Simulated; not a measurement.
# Br4O4Yb, revPBE: a self-consistent calculation at fixed positions

Program: an electronic-structure code (development build), plane waves with its own PAW datasets. The system is an isolated atom, molecule or cluster in a periodic box.

## Input

Lengths are in Å, energies in eV and positions fractional. Keys for the starting density, mixing and convergence are left out.

```yaml
crystal:
  lattice:
    - [12.470436, 0.0, 0.0]
    - [0.0, 12.470436, 0.0]
    - [0.0, 0.0, 12.470436]
  atoms:
    - { symbol: Br, position: [0.350330615, 0.350330615, 0.629463247] }
    - { symbol: O, position: [0.350330615, 0.5, 0.412595879] }
    - { symbol: Br, position: [0.350330615, 0.649669385, 0.629463247] }
    - { symbol: Br, position: [0.649669385, 0.350330615, 0.629463247] }
    - { symbol: Yb, position: [0.5, 0.5, 0.5], spin: 0.41 }
    - { symbol: O, position: [0.5, 0.350330615, 0.412595879] }
    - { symbol: O, position: [0.649669385, 0.5, 0.412595879] }
    - { symbol: Br, position: [0.649669385, 0.649669385, 0.629463247] }
    - { symbol: O, position: [0.5, 0.649669385, 0.412595879] }
kpoints:
  mp_grid: { grid: [1, 1, 1], shift: [0.0, 0.0, 0.0] }
magnetization:
  spin_polarized: true
scf:
  occupations: { method: fermi_dirac }
  lower_state_search: "off"
hamiltonian:
  pseudopotentials: { kind: paw }
  xc: revpbe
basis:
  ecutwfc: 420
```

## Result

- Free energy: -27216.9668 eV per cell, -3024.1074 eV per atom (its zero depends on the PAW datasets)
- Valence electrons: 76
- Spin: collinear
- Total spin moment of the cell: about -10.0 μB

Electrons near each atom are the smooth valence density's integral over a sphere (radii in Å: Br 1.40, O 0.95, Yb 1.40). The spheres may overlap, only waves up to 11 Å⁻¹ are summed, and the values aren't ionic charges. The spin moments are the program's own, from other spheres that don't overlap.

| Atom | Electrons | Spin moment, μB |
|---|---|---|
| Br 1 | 5.79 | -0.68 |
| O 2 | 5.22 | -1.36 |
| Br 3 | 5.79 | -0.68 |
| Br 4 | 5.79 | -0.68 |
| Yb 5 | 22.21 | -0.85 |
| O 6 | 5.22 | -1.36 |
| O 7 | 5.22 | -1.36 |
| Br 8 | 5.79 | -0.68 |
| O 9 | 5.22 | -1.36 |

Long-wave Fourier components of the smooth valence density, as its integral over the cell times exp(-iG·r), in electrons:

| h k l | d, Å | Re | Im |
|---|---|---|---|
| 0 0 1 | 12.470 | -61.6 | 6.79 |
| 0 1 0 | 12.470 | -57.6 | 0.00 |
| 1 0 0 | 12.470 | -57.6 | 0.00 |
| 0 1 1 | 8.818 | 48.3 | -1.11 |
| 0 1 -1 | 8.818 | 48.3 | 1.11 |
| 1 0 1 | 8.818 | 48.3 | -1.11 |
| 1 0 -1 | 8.818 | 48.3 | 1.11 |
| 1 1 0 | 8.818 | 44.8 | 0.00 |
| 1 -1 0 | 8.818 | 44.8 | 0.00 |
| 1 1 1 | 7.200 | -38.9 | -0.94 |
| 1 1 -1 | 7.200 | -38.9 | 0.94 |
| 1 -1 1 | 7.200 | -38.9 | -0.94 |
| 1 -1 -1 | 7.200 | -38.9 | 0.94 |
| 0 0 2 | 6.235 | 30.2 | -2.57 |

This state isn't known to be the ground state.
